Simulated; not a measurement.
# Bi2Ag2K4, r2SCAN: a self-consistent calculation at fixed positions

Program: an electronic-structure code (development build), plane waves with its own PAW datasets. The cell is strained, with displaced atoms. It was generated, and needn't be a real material.

## Input

Lengths are in Å, energies in eV and positions fractional. Keys for the starting density, mixing and convergence are left out.

```yaml
crystal:
  lattice:
    - [5.191855, 3.949105, -0.075844]
    - [5.480678, -4.313063, 0.053019]
    - [0.013682, 0.09734, -6.224606]
  atoms:
    - { symbol: Bi, position: [0.219861, 0.77687, 0.743753] }
    - { symbol: Bi, position: [0.778397, 0.242109, 0.238851] }
    - { symbol: Ag, position: [0.502848, 0.496704, 0.991652] }
    - { symbol: Ag, position: [0.508886, 0.516833, 0.509772] }
    - { symbol: K, position: [0.663441, 0.981935, 0.730629] }
    - { symbol: K, position: [0.320178, 0.020498, 0.222388] }
    - { symbol: K, position: [0.015734, 0.677083, 0.260163] }
    - { symbol: K, position: [0.057598, 0.311138, 0.771174] }
kpoints:
  mp_grid: { grid: [3, 3, 3], shift: [0.5, 0.0, 0.0] }
magnetization:
  spin_polarized: false
scf:
  occupations: { method: gaussian, width: 0.1312 }
  lower_state_search: "off"
hamiltonian:
  pseudopotentials: { kind: paw }
  xc: r2scan
basis:
  ecutwfc: 500
```

## Result

- Free energy: -46203.0221 eV per cell, -5775.3778 eV per atom (its zero depends on the PAW datasets)
- Energy extrapolated to zero smearing: -46203.0221 eV per cell
- Valence electrons: 104
- k-points at the start of the run: 14
- Spin: not polarised

Electrons near each atom are the smooth valence density's integral over a sphere (radii in Å: Bi 1.40, Ag 1.40, K 1.40). The spheres may overlap, only waves up to 11 Å⁻¹ are summed, and the values aren't ionic charges.

| Atom | Electrons |
|---|---|
| Bi 1 | 13.02 |
| Bi 2 | 12.98 |
| Ag 3 | 18.05 |
| Ag 4 | 18.09 |
| K 5 | 7.83 |
| K 6 | 7.84 |
| K 7 | 7.84 |
| K 8 | 7.84 |

Long-wave Fourier components of the smooth valence density, as the integral over the cell of the density times exp(-iG·r), in electrons:

| h k l | d, Å | Re | Im |
|---|---|---|---|
| 0 1 0 | 6.750 | -22.9 | 0.98 |
| 1 0 0 | 6.312 | -22.2 | -2.49 |
| 0 0 1 | 6.222 | 1.31 | 1.99 |
| 1 1 0 | 5.327 | 41.6 | -2.84 |
| 0 1 -1 | 4.626 | 12.1 | -4.77 |
| 0 1 1 | 4.526 | -11.8 | -4.56 |
| 1 0 1 | 4.494 | 12.4 | -4.09 |
| 1 0 -1 | 4.371 | -11.4 | 1.30 |
| 1 -1 0 | 4.122 | 1.90 | -0.47 |
| 1 1 1 | 4.058 | -1.10 | -0.82 |
| 1 1 -1 | 4.035 | 1.07 | 0.53 |
| 1 -1 1 | 3.487 | -15.6 | 2.67 |
| 1 -1 -1 | 3.388 | 15.1 | -5.50 |
| 0 2 0 | 3.375 | 13.2 | -0.94 |

This state isn't known to be the ground state.
